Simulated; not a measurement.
# Mo2Pt4Ge6, r2SCAN: a self-consistent calculation at fixed positions

Program: an electronic-structure code (development build), plane waves with its own PAW datasets. The cell is a known structure type with other elements put in, then strained and with its atoms displaced. It was generated, and needn't be a real material.

## Input

Lengths are in Å, energies in eV and positions fractional. Keys for the starting density, mixing and convergence are left out.

```yaml
crystal:
  lattice:
    - [3.544289, 0.009638, 0.083539]
    - [0.025313, 9.373576, 0.069856]
    - [0.131444, 0.041851, 5.535576]
  atoms:
    - { symbol: Mo, position: [0.932629, 0.626191, 0.955894] }
    - { symbol: Mo, position: [0.994864, 0.389534, 0.518694] }
    - { symbol: Pt, position: [0.481186, 0.032683, 0.030483] }
    - { symbol: Pt, position: [0.446633, 0.963173, 0.560918] }
    - { symbol: Pt, position: [0.101671, 0.298935, 0.003646] }
    - { symbol: Pt, position: [0.062128, 0.721956, 0.484797] }
    - { symbol: Ge, position: [0.536361, 0.217966, 0.670558] }
    - { symbol: Ge, position: [0.510184, 0.787473, 0.188335] }
    - { symbol: Ge, position: [0.458268, 0.411209, 0.170549] }
    - { symbol: Ge, position: [0.534246, 0.552483, 0.672783] }
    - { symbol: Ge, position: [0.954353, 0.131737, 0.327323] }
    - { symbol: Ge, position: [0.911964, 0.843734, 0.893706] }
kpoints:
  mp_grid: { grid: [5, 2, 3], shift: [0.5, 0.5, 0.0] }
magnetization:
  spin_polarized: false
scf:
  occupations: { method: gaussian, width: 0.0449 }
  lower_state_search: "off"
hamiltonian:
  pseudopotentials: { kind: paw }
  xc: r2scan
basis:
  ecutwfc: 500
```

## Result

- Free energy: -85895.7760 eV per cell, -7157.9813 eV per atom (its zero depends on the PAW datasets)
- Energy extrapolated to zero smearing: -85895.7732 eV per cell
- Valence electrons: 184
- k-points at the start of the run: 15
- Spin: not polarised

Electrons near each atom are the smooth valence density's integral over a sphere (radii in Å: Mo 1.40, Pt 1.40, Ge 1.40). The spheres may overlap, only waves up to 11 Å⁻¹ are summed, and the values aren't ionic charges.

| Atom | Electrons |
|---|---|
| Mo 1 | 13.26 |
| Mo 2 | 13.00 |
| Pt 3 | 17.28 |
| Pt 4 | 17.14 |
| Pt 5 | 17.81 |
| Pt 6 | 17.30 |
| Ge 7 | 13.49 |
| Ge 8 | 13.77 |
| Ge 9 | 14.33 |
| Ge 10 | 13.65 |
| Ge 11 | 13.34 |
| Ge 12 | 14.06 |

Long-wave Fourier components of the smooth valence density, as its integral over the cell times exp(-iG·r), in electrons:

| h k l | d, Å | Re | Im |
|---|---|---|---|
| 0 1 0 | 9.373 | 4.12 | 0.38 |
| 0 0 1 | 5.530 | 3.32 | 1.84 |
| 0 1 1 | 4.794 | -2.25 | -7.68 |
| 0 1 -1 | 4.732 | 5.57 | 1.76 |
| 0 2 0 | 4.686 | -9.70 | 7.05 |
| 0 2 1 | 3.602 | 2.17 | 13.0 |
| 0 2 -1 | 3.550 | -7.75 | 2.49 |
| 1 0 0 | 3.541 | -7.47 | -2.56 |
| 1 1 0 | 3.318 | -21.2 | 4.27 |
| 1 -1 0 | 3.307 | -7.35 | -2.70 |
| 0 3 0 | 3.124 | 8.66 | -8.85 |
| 1 0 1 | 3.048 | -6.98 | -0.35 |
| 1 0 -1 | 2.920 | 6.14 | 4.87 |
| 1 1 1 | 2.909 | -33.0 | -1.87 |

This state isn't known to be the ground state.
